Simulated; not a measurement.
# Cs2BrIAg2Cl2, r2SCAN: a self-consistent calculation at fixed positions

Program: an electronic-structure code (development build), plane waves with its own PAW datasets. The cell is a crystal's, with a point defect. It was generated, and needn't be a real material.

## Input

Lengths are in Å, energies in eV and positions fractional. Keys for the starting density, mixing and convergence are left out.

```yaml
crystal:
  lattice:
    - [4.713059, -0.015547, -0.040733]
    - [2.381729, -7.797081, -0.002442]
    - [0.064401, 0.017485, -7.5447]
  atoms:
    - { symbol: Cs, position: [0.411078, 0.165094, 0.203714] }
    - { symbol: Cs, position: [0.589047, 0.770458, 0.769109] }
    - { symbol: Br, position: [0.254609, 0.392422, 0.736609] }
    - { symbol: I, position: [0.687507, 0.59637, 0.236809] }
    - { symbol: Ag, position: [0.826426, 0.259049, 0.733746] }
    - { symbol: Ag, position: [0.064901, 0.77883, 0.271789] }
    - { symbol: Cl, position: [0.040784, 0.979525, 0.487051] }
    - { symbol: Cl, position: [0.01365, 0.016424, 0.004175] }
kpoints:
  mp_grid: { grid: [4, 3, 3], shift: [0.5, 0.5, 0.0] }
magnetization:
  spin_polarized: false
scf:
  occupations: { method: gaussian, width: 0.0386 }
  lower_state_search: "off"
hamiltonian:
  pseudopotentials: { kind: paw }
  xc: r2scan
basis:
  ecutwfc: 500
```

## Result

- Free energy: -39077.5416 eV per cell, -4884.6927 eV per atom (its zero depends on the PAW datasets)
- Energy extrapolated to zero smearing: -39077.5416 eV per cell
- Valence electrons: 94
- k-points at the start of the run: 18
- Spin: not polarised

Electrons near each atom are the smooth valence density's integral over a sphere (radii in Å: Cs 1.40, Br 1.40, I 1.40, Ag 1.40, Cl 1.28). The spheres may overlap, only waves up to 11 Å⁻¹ are summed, and the values aren't ionic charges.

| Atom | Electrons |
|---|---|
| Cs 1 | 6.72 |
| Cs 2 | 6.68 |
| Br 3 | 6.14 |
| I 4 | 15.15 |
| Ag 5 | 17.94 |
| Ag 6 | 18.14 |
| Cl 7 | 6.32 |
| Cl 8 | 6.28 |

Long-wave Fourier components of the smooth valence density, as its integral over the cell times exp(-iG·r), in electrons:

| h k l | d, Å | Re | Im |
|---|---|---|---|
| 0 1 0 | 7.789 | 1.94 | 5.86 |
| 0 0 1 | 7.544 | -0.45 | -9.75 |
| 0 1 -1 | 5.432 | -32.8 | -2.49 |
| 0 1 1 | 5.406 | 33.0 | -0.94 |
| 1 1 0 | 4.519 | 18.7 | -7.44 |
| 1 0 0 | 4.502 | 17.7 | 13.3 |
| 1 1 1 | 3.903 | 5.80 | 2.75 |
| 1 0 1 | 3.897 | -12.3 | -1.52 |
| 0 2 0 | 3.895 | -20.4 | -3.09 |
| 1 1 -1 | 3.851 | -13.5 | -7.32 |
| 1 0 -1 | 3.836 | 3.75 | 3.81 |
| 0 0 2 | 3.772 | -42.5 | -2.52 |
| 1 2 0 | 3.501 | 5.00 | 4.86 |
| 1 -1 0 | 3.478 | 6.09 | -13.1 |

This state isn't known to be the ground state.
